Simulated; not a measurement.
# Cs2TiKSb6, PBE: a self-consistent calculation at fixed positions

Program: an electronic-structure code (development build), plane waves with its own PAW datasets. The cell is a known structure type with other elements put in, at an estimated volume. It was generated, and needn't be a real material.

## Input

Lengths are in Å, energies in eV and positions fractional. Keys for the starting density, mixing and convergence are left out.

```yaml
crystal:
  lattice:
    - [0.0, 5.267421, 5.267421]
    - [5.267421, 0.0, 5.267421]
    - [5.267421, 5.267421, 0.0]
  atoms:
    - { symbol: Cs, position: [0.25, 0.25, 0.25] }
    - { symbol: Cs, position: [0.75, 0.75, 0.75] }
    - { symbol: Ti, position: [0.0, 0.0, 0.0] }
    - { symbol: K, position: [0.5, 0.5, 0.5] }
    - { symbol: Sb, position: [0.784, 0.216, 0.216] }
    - { symbol: Sb, position: [0.216, 0.784, 0.216] }
    - { symbol: Sb, position: [0.216, 0.784, 0.784] }
    - { symbol: Sb, position: [0.784, 0.216, 0.784] }
    - { symbol: Sb, position: [0.216, 0.216, 0.784] }
    - { symbol: Sb, position: [0.784, 0.784, 0.216] }
kpoints:
  mp_grid: { grid: [3, 3, 3], shift: [0.0, 0.0, 0.0] }
magnetization:
  spin_polarized: false
scf:
  occupations: { method: fermi_dirac }
  lower_state_search: "off"
hamiltonian:
  pseudopotentials: { kind: paw }
  xc: pbe
basis:
  ecutwfc: 420
```

## Result

- Free energy: -54279.0770 eV per cell, -5427.9077 eV per atom (its zero depends on the PAW datasets)
- Energy extrapolated to zero smearing: -54278.9545 eV per cell
- Valence electrons: 129
- k-points at the start of the run: 4
- Spin: not polarised

Electrons near each atom are the smooth valence density's integral over a sphere (radii in Å: Cs 1.40, Ti 1.40, K 1.40, Sb 1.40). The spheres may overlap, only waves up to 11 Å⁻¹ are summed, and the values aren't ionic charges.

| Atom | Electrons |
|---|---|
| Cs 1 | 6.73 |
| Cs 2 | 6.73 |
| Ti 3 | 12.92 |
| K 4 | 8.10 |
| Sb 5 | 13.30 |
| Sb 6 | 13.30 |
| Sb 7 | 13.30 |
| Sb 8 | 13.30 |
| Sb 9 | 13.30 |
| Sb 10 | 13.30 |

Long-wave Fourier components of the smooth valence density, as its integral over the cell times exp(-iG·r), in electrons:

| h k l | d, Å | Re | Im |
|---|---|---|---|
| 0 0 1 | 6.082 | 19.4 | 0.00 |
| 0 1 0 | 6.082 | 19.4 | 0.00 |
| 1 0 0 | 6.082 | 19.4 | 0.00 |
| 1 1 1 | 6.082 | 19.4 | 0.00 |
| 0 1 1 | 5.267 | 32.1 | 0.00 |
| 1 0 1 | 5.267 | 32.1 | 0.00 |
| 1 1 0 | 5.267 | 32.1 | 0.00 |
| 1 2 1 | 3.725 | 6.17 | 0.00 |
| 2 1 1 | 3.725 | 6.17 | 0.00 |
| 0 1 -1 | 3.725 | 6.17 | 0.00 |
| 1 0 -1 | 3.725 | 6.17 | 0.00 |
| 1 1 2 | 3.725 | 6.17 | 0.00 |
| 1 -1 0 | 3.725 | 6.17 | 0.00 |
| 0 1 2 | 3.176 | -0.68 | 0.00 |

This state isn't known to be the ground state.
